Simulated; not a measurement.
# I6HfRb2, PBE: a self-consistent calculation at fixed positions

Program: an electronic-structure code (development build), plane waves with its own PAW datasets. The cell is a slab in vacuum. It was generated, and needn't be a real material.

## Input

Lengths are in Å, energies in eV and positions fractional. Keys for the starting density, mixing and convergence are left out.

```yaml
crystal:
  lattice:
    - [8.226255, 0.0, 0.0]
    - [4.10263, -7.191085, 0.0]
    - [0.0, 0.0, 16.655693]
  atoms:
    - { symbol: I, position: [0.031496, 0.474026, 0.315892] }
    - { symbol: I, position: [0.338225, 0.316939, 0.10983] }
    - { symbol: I, position: [0.306144, 0.862107, 0.115145] }
    - { symbol: I, position: [0.014826, 0.036442, 0.303899] }
    - { symbol: I, position: [0.483632, 0.997804, 0.294669] }
    - { symbol: I, position: [0.841209, 0.336886, 0.101225] }
    - { symbol: Hf, position: [0.173246, 0.171257, 0.205071] }
    - { symbol: Rb, position: [0.4939, 0.490312, 0.299873] }
    - { symbol: Rb, position: [0.847521, 0.833702, 0.093297] }
kpoints:
  mp_grid: { grid: [3, 3, 1], shift: [0.0, 0.5, 0.0] }
magnetization:
  spin_polarized: false
scf:
  occupations: { method: fermi_dirac }
  lower_state_search: "off"
hamiltonian:
  pseudopotentials: { kind: paw }
  xc: pbe
basis:
  ecutwfc: 420
```

## Result

- Free energy: -67343.4018 eV per cell, -7482.6002 eV per atom (its zero depends on the PAW datasets)
- Energy extrapolated to zero smearing: -67343.4018 eV per cell
- Valence electrons: 146
- k-points at the start of the run: 5
- Spin: not polarised

Electrons near each atom are the smooth valence density's integral over a sphere (radii in Å: I 1.40, Hf 1.40, Rb 1.40). The spheres may overlap, only waves up to 11 Å⁻¹ are summed, and the values aren't ionic charges.

| Atom | Electrons |
|---|---|
| I 1 | 15.14 |
| I 2 | 15.17 |
| I 3 | 15.19 |
| I 4 | 15.19 |
| I 5 | 15.19 |
| I 6 | 15.12 |
| Hf 7 | 23.98 |
| Rb 8 | 7.42 |
| Rb 9 | 7.41 |

Long-wave Fourier components of the smooth valence density, as its integral over the cell times exp(-iG·r), in electrons:

| h k l | d, Å | Re | Im |
|---|---|---|---|
| 0 0 1 | 16.656 | 33.6 | -116 |
| 0 0 2 | 8.328 | -50.6 | -32.0 |
| 0 1 0 | 7.191 | 18.4 | -36.3 |
| 1 0 0 | 7.145 | 18.0 | -35.9 |
| 1 1 0 | 7.136 | -19.4 | -32.9 |
| 0 1 1 | 6.602 | -29.4 | -29.2 |
| 0 1 -1 | 6.602 | 32.2 | 7.62 |
| 1 0 1 | 6.566 | -34.0 | -24.5 |
| 1 0 -1 | 6.566 | 30.7 | 6.53 |
| 1 1 1 | 6.559 | -27.2 | 9.15 |
| 1 1 -1 | 6.559 | 30.3 | -28.2 |
| 0 0 3 | 5.552 | 4.12 | -4.00 |
| 0 1 2 | 5.443 | -32.8 | 15.2 |
| 0 1 -2 | 5.443 | -2.82 | 21.4 |

This state isn't known to be the ground state.
